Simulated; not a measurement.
# Hg2Cl2, a composed functional: a self-consistent calculation at fixed positions

Program: an electronic-structure code (development build), plane waves with its own PAW datasets. The cell is a known structure type with other elements put in, then strained and with its atoms displaced. It was generated, and needn't be a real material.

## Input

Lengths are in Å, energies in eV and positions fractional. Keys for the starting density, mixing and convergence are left out.

```yaml
crystal:
  lattice:
    - [-0.061681, 6.494337, 0.00191]
    - [6.478906, -0.061681, 0.003242]
    - [3.205876, 3.214716, -5.560722]
  atoms:
    - { symbol: Hg, position: [0.130774, 0.144523, 0.736449] }
    - { symbol: Hg, position: [0.85601, 0.898671, 0.268072] }
    - { symbol: Cl, position: [0.376355, 0.362079, 0.292478] }
    - { symbol: Cl, position: [0.651345, 0.6488, 0.71704] }
kpoints:
  mp_grid: { grid: [2, 2, 2], shift: [0, 0, 0] }
magnetization:
  spin_polarized: false
scf:
  occupations: { method: fermi_dirac }
hamiltonian:
  pseudopotentials: { kind: paw }
  xc:
    exchange: hjs_pbesol
    correlation: pbesol
    exx: { coeff: 0.337, omega: 0.273 }
basis:
  ecutwfc: 420
```

## Result

The hybrid ran on the mesh above. Its free energy and density were then corrected to a 3×3×3 mesh, by adding the change that a PBEsol run showed between the two meshes.

- Free energy: -29584.3778 eV per cell, -7396.0944 eV per atom (its zero depends on the PAW datasets)
- Valence electrons: 54
- k-points at the start of the run: 8
- Spin: not polarised

Electrons near each atom are the smooth valence density's integral over a sphere (radii in Å: Hg 1.40, Cl 1.28). The spheres may overlap, only waves up to 11 Å⁻¹ are summed, and the values aren't ionic charges.

| Atom | Electrons |
|---|---|
| Hg 1 | 18.40 |
| Hg 2 | 18.39 |
| Cl 3 | 6.14 |
| Cl 4 | 6.13 |

Long-wave Fourier components of the smooth valence density, as the integral over the cell of the density times exp(-iG·r), in electrons:

| h k l | d, Å | Re | Im |
|---|---|---|---|
| 1 0 0 | 5.610 | 14.7 | 1.59 |
| 1 0 1 | 5.607 | 16.9 | 1.44 |
| 0 1 0 | 5.601 | 17.0 | -3.06 |
| 0 1 1 | 5.596 | 13.9 | -2.73 |
| 0 0 1 | 5.563 | -6.01 | 0.13 |
| 1 -1 0 | 4.630 | 42.1 | 5.08 |
| 1 1 1 | 4.543 | 42.1 | -5.03 |
| 1 -1 1 | 3.559 | -2.52 | 0.22 |
| 1 -1 -1 | 3.558 | -6.88 | -0.90 |
| 1 1 0 | 3.521 | -3.39 | 0.38 |
| 1 1 2 | 3.517 | -5.96 | 0.89 |
| 2 0 1 | 3.247 | 34.0 | 0.30 |
| 0 2 1 | 3.239 | 32.9 | -8.20 |
| 1 0 -1 | 3.221 | -14.4 | -1.59 |

This state isn't known to be the ground state.
